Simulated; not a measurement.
# Cu2N2Li2, PBE +U with spin-orbit coupling: a self-consistent calculation at fixed positions

Program: an electronic-structure code (development build), plane waves with its own PAW datasets. The cell is a known structure type with other elements put in, at an estimated volume. It was generated, and needn't be a real material.

## Input

Lengths are in Å, energies in eV and positions fractional. Keys for the starting density, mixing and convergence are left out.

```yaml
crystal:
  lattice:
    - [1.91738916, 3.32101075, 0.0]
    - [-1.91738916, 3.32101075, 0.0]
    - [0.0, 0.0, 7.22464805]
  atoms:
    - { symbol: Cu, position: [0.6667, 0.6666, 0.0], spin: 1, spin_axis: [0.0, 0.0, 1.0] }
    - { symbol: Cu, position: [0.6667, 0.6666, 0.5], spin: 1, spin_axis: [0.0, 0.0, 1.0] }
    - { symbol: "N", position: [0.6667, 0.6666, 0.25] }
    - { symbol: "N", position: [0.6667, 0.6666, 0.75] }
    - { symbol: Li, position: [0.0, 0.0, 0.25] }
    - { symbol: Li, position: [0.0, 0.0, 0.75] }
kpoints:
  mp_grid: { grid: [5, 5, 3], shift: [0.0, 0.0, 0.0] }
magnetization:
  noncollinear: true
  spin_orbit: true
scf:
  occupations: { method: cold, width: 0.2575 }
hamiltonian:
  pseudopotentials: { kind: paw_fr }
  xc: pbe
  hubbard:
    projectors: all-electron-ortho-atomic
    sites: [{ species: Cu, l: d, u_eff: 3.69 }]
basis:
  ecutwfc: 420
```

## Result

- Free energy: -14425.9777 eV per cell, -2404.3296 eV per atom (its zero depends on the PAW datasets)
- Energy extrapolated to zero smearing: -14425.9813 eV per cell
- Valence electrons: 54
- k-points at the start of the run: 30
- Spin: spinor wavefunctions
- Total spin moment of the cell: about (0.0, 0.0, 0.9) μB

Electrons near each atom are the smooth valence density's integral over a sphere (radii in Å: Cu 1.40, N 1.02, Li 1.40). The spheres may overlap, only waves up to 11 Å⁻¹ are summed, and the values aren't ionic charges. The spin moments are the program's own, under a smooth weight round each atom that overlaps its neighbours', so an atom can show some of a neighbour's spin and they needn't add up to the total.

| Atom | Electrons | Spin moment (x, y, z), μB |
|---|---|---|
| Cu 1 | 19.15 | 0.00, 0.00, 0.16 |
| Cu 2 | 19.15 | 0.00, 0.00, 0.16 |
| N 3 | 4.79 | 0.00, 0.00, 0.31 |
| N 4 | 4.79 | 0.00, 0.00, 0.31 |
| Li 5 | 2.74 | 0.00, 0.00, 0.04 |
| Li 6 | 2.74 | 0.00, 0.00, 0.04 |

Eigenvalues of the Hubbard occupation matrices (spin and orbital together):

- Cu 1 3d: 0.91 0.91 0.91 0.92 0.96 0.97 1.00 1.00 1.00 1.00
- Cu 2 3d: 0.91 0.91 0.91 0.92 0.96 0.97 1.00 1.00 1.00 1.00

Long-wave Fourier components of the smooth valence density, as its integral over the cell times exp(-iG·r), in electrons:

| h k l | d, Å | Re | Im |
|---|---|---|---|
| 0 0 2 | 3.612 | 19.3 | 0.00 |
| 0 1 0 | 3.321 | -15.0 | 32.5 |
| 1 1 0 | 3.321 | -15.0 | -32.5 |
| 1 0 0 | 3.321 | -15.0 | 32.5 |
| 0 1 2 | 2.445 | -13.7 | 17.9 |
| 0 1 -2 | 2.445 | -13.7 | 17.9 |
| 1 0 2 | 2.445 | -13.7 | 17.9 |
| 1 0 -2 | 2.445 | -13.7 | 17.9 |
| 1 1 2 | 2.445 | -13.7 | -17.9 |
| 1 1 -2 | 2.445 | -13.7 | -17.9 |
| 1 2 0 | 1.917 | 28.5 | 0.02 |
| 1 -1 0 | 1.917 | 28.5 | -0.02 |
| 2 1 0 | 1.917 | 28.5 | 0.00 |
| 0 0 4 | 1.806 | 26.8 | 0.00 |

This state isn't known to be the ground state.
